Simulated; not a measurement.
# Ga3Ti3, a composed functional: a self-consistent calculation at fixed positions

Program: an electronic-structure code (development build), plane waves with its own PAW datasets. The system is an isolated atom, molecule or cluster in a periodic box.

## Input

Lengths are in Å, energies in eV and positions fractional. Keys for the starting density, mixing and convergence are left out.

```yaml
crystal:
  lattice:
    - [17.402061, 0.0, 0.0]
    - [0.0, 17.402061, 0.0]
    - [0.0, 0.0, 17.402061]
  atoms:
    - { symbol: Ga, position: [0.5, 0.5, 0.5] }
    - { symbol: Ti, position: [0.5, 0.602872485, 0.381432345], spin: 1 }
    - { symbol: Ga, position: [0.397127515, 0.5, 0.381432345] }
    - { symbol: Ti, position: [0.5, 0.397127515, 0.381432345], spin: 1 }
    - { symbol: Ga, position: [0.602872485, 0.5, 0.381432345] }
    - { symbol: Ti, position: [0.705744971, 0.602872485, 0.381432345], spin: 1 }
kpoints:
  mp_grid: { grid: [1, 1, 1], shift: [0.0, 0.0, 0.0] }
magnetization:
  spin_polarized: true
scf:
  occupations: { method: fermi_dirac }
hamiltonian:
  pseudopotentials: { kind: paw }
  xc: { exchange: r2scan, correlation: pbesol }
total_charge: -1
basis:
  ecutwfc: 500
```

## Result

- Free energy: -18899.6784 eV per cell, -3149.9464 eV per atom (its zero depends on the PAW datasets)
- Energy extrapolated to zero smearing: -18899.6596 eV per cell
- Valence electrons: 76
- k-points at the start of the run: 1
- Spin: collinear
- Total spin moment of the cell: about 2.0 μB

Electrons near each atom are the smooth valence density's integral over a sphere (radii in Å: Ga 1.40, Ti 1.40). The spheres may overlap, only waves up to 11 Å⁻¹ are summed, and the values aren't ionic charges. The spin moments are the program's own, from other spheres that don't overlap.

| Atom | Electrons | Spin moment, μB |
|---|---|---|
| Ga 1 | 11.84 | -0.03 |
| Ti 2 | 10.71 | -1.69 |
| Ga 3 | 11.95 | -0.06 |
| Ti 4 | 10.73 | 1.63 |
| Ga 5 | 12.14 | -0.04 |
| Ti 6 | 10.55 | 1.79 |

Long-wave Fourier components of the smooth valence density, as its integral over the cell times exp(-iG·r), in electrons:

| h k l | d, Å | Re | Im |
|---|---|---|---|
| 0 0 1 | 17.402 | -58.2 | -41.7 |
| 0 1 0 | 17.402 | -67.5 | 7.17 |
| 1 0 0 | 17.402 | -60.6 | 11.4 |
| 0 1 1 | 12.305 | 56.9 | 31.1 |
| 0 1 -1 | 12.305 | 47.3 | -41.4 |
| 1 0 1 | 12.305 | 54.7 | 23.4 |
| 1 0 -1 | 12.305 | 39.6 | -39.8 |
| 1 1 0 | 12.305 | 47.6 | -10.8 |
| 1 -1 0 | 12.305 | 61.1 | -6.92 |
| 1 1 1 | 10.047 | -45.0 | -15.4 |
| 1 1 -1 | 10.047 | -30.6 | 30.9 |
| 1 -1 1 | 10.047 | -52.0 | -27.1 |
| 1 -1 -1 | 10.047 | -42.9 | 37.1 |
| 0 0 2 | 8.701 | 17.1 | 57.9 |

This state isn't known to be the ground state.
